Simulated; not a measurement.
# Hf4Si4, r2SCAN: a self-consistent calculation at fixed positions

Program: an electronic-structure code (development build), plane waves with its own PAW datasets. The cell is disordered. It was generated, and needn't be a real material.

## Input

Lengths are in Å, energies in eV and positions fractional. Keys for the starting density, mixing and convergence are left out.

```yaml
crystal:
  lattice:
    - [5.523834, 1.336298, -0.54989]
    - [-0.334902, 3.942552, -0.205592]
    - [-0.842492, -0.94174, 6.812792]
  atoms:
    - { symbol: Hf, position: [0.776787, 0.288097, 0.959051] }
    - { symbol: Hf, position: [0.047138, 0.679305, 0.781868] }
    - { symbol: Hf, position: [0.578262, 0.235269, 0.51531] }
    - { symbol: Hf, position: [0.475945, 0.889826, 0.09952] }
    - { symbol: Si, position: [0.115836, 0.027018, 0.280454] }
    - { symbol: Si, position: [0.204227, 0.469882, 0.159694] }
    - { symbol: Si, position: [0.919537, 0.654051, 0.39568] }
    - { symbol: Si, position: [0.327973, 0.11177, 0.753503] }
kpoints:
  mp_grid: { grid: [4, 5, 3], shift: [0.0, 0.0, 0.0] }
magnetization:
  spin_polarized: false
scf:
  occupations: { method: tetrahedron }
  lower_state_search: "off"
hamiltonian:
  pseudopotentials: { kind: paw }
  xc: r2scan
basis:
  ecutwfc: 500
```

## Result

- Free energy: -65485.8668 eV per cell, -8185.7334 eV per atom (its zero depends on the PAW datasets)
- Valence electrons: 120
- k-points at the start of the run: 31
- Spin: not polarised

Electrons near each atom are the smooth valence density's integral over a sphere (radii in Å: Hf 1.40, Si 1.40). The spheres may overlap, only waves up to 11 Å⁻¹ are summed, and the values aren't ionic charges.

| Atom | Electrons |
|---|---|
| Hf 1 | 24.22 |
| Hf 2 | 24.22 |
| Hf 3 | 23.91 |
| Hf 4 | 24.33 |
| Si 5 | 3.85 |
| Si 6 | 4.03 |
| Si 7 | 3.55 |
| Si 8 | 3.64 |

Long-wave Fourier components of the smooth valence density, as its integral over the cell times exp(-iG·r), in electrons:

| h k l | d, Å | Re | Im |
|---|---|---|---|
| 0 0 1 | 6.649 | 22.0 | 13.2 |
| 1 0 0 | 5.498 | -12.9 | 17.4 |
| 1 0 -1 | 4.794 | 10.4 | -22.6 |
| 0 1 0 | 3.873 | 4.41 | -8.82 |
| 1 0 1 | 3.838 | 4.66 | 30.5 |
| 0 1 -1 | 3.578 | 5.55 | 29.4 |
| 1 1 -1 | 3.373 | 24.5 | -40.3 |
| 1 1 0 | 3.359 | 6.67 | 14.5 |
| 0 0 2 | 3.325 | 19.9 | -4.20 |
| 1 0 -2 | 3.175 | -25.4 | 1.17 |
| 0 1 1 | 3.155 | 1.62 | -2.84 |
| 1 -1 0 | 3.003 | -52.9 | -21.4 |
| 2 0 -1 | 2.768 | -19.7 | 19.5 |
| 2 0 0 | 2.749 | 22.2 | -12.2 |

This state isn't known to be the ground state.
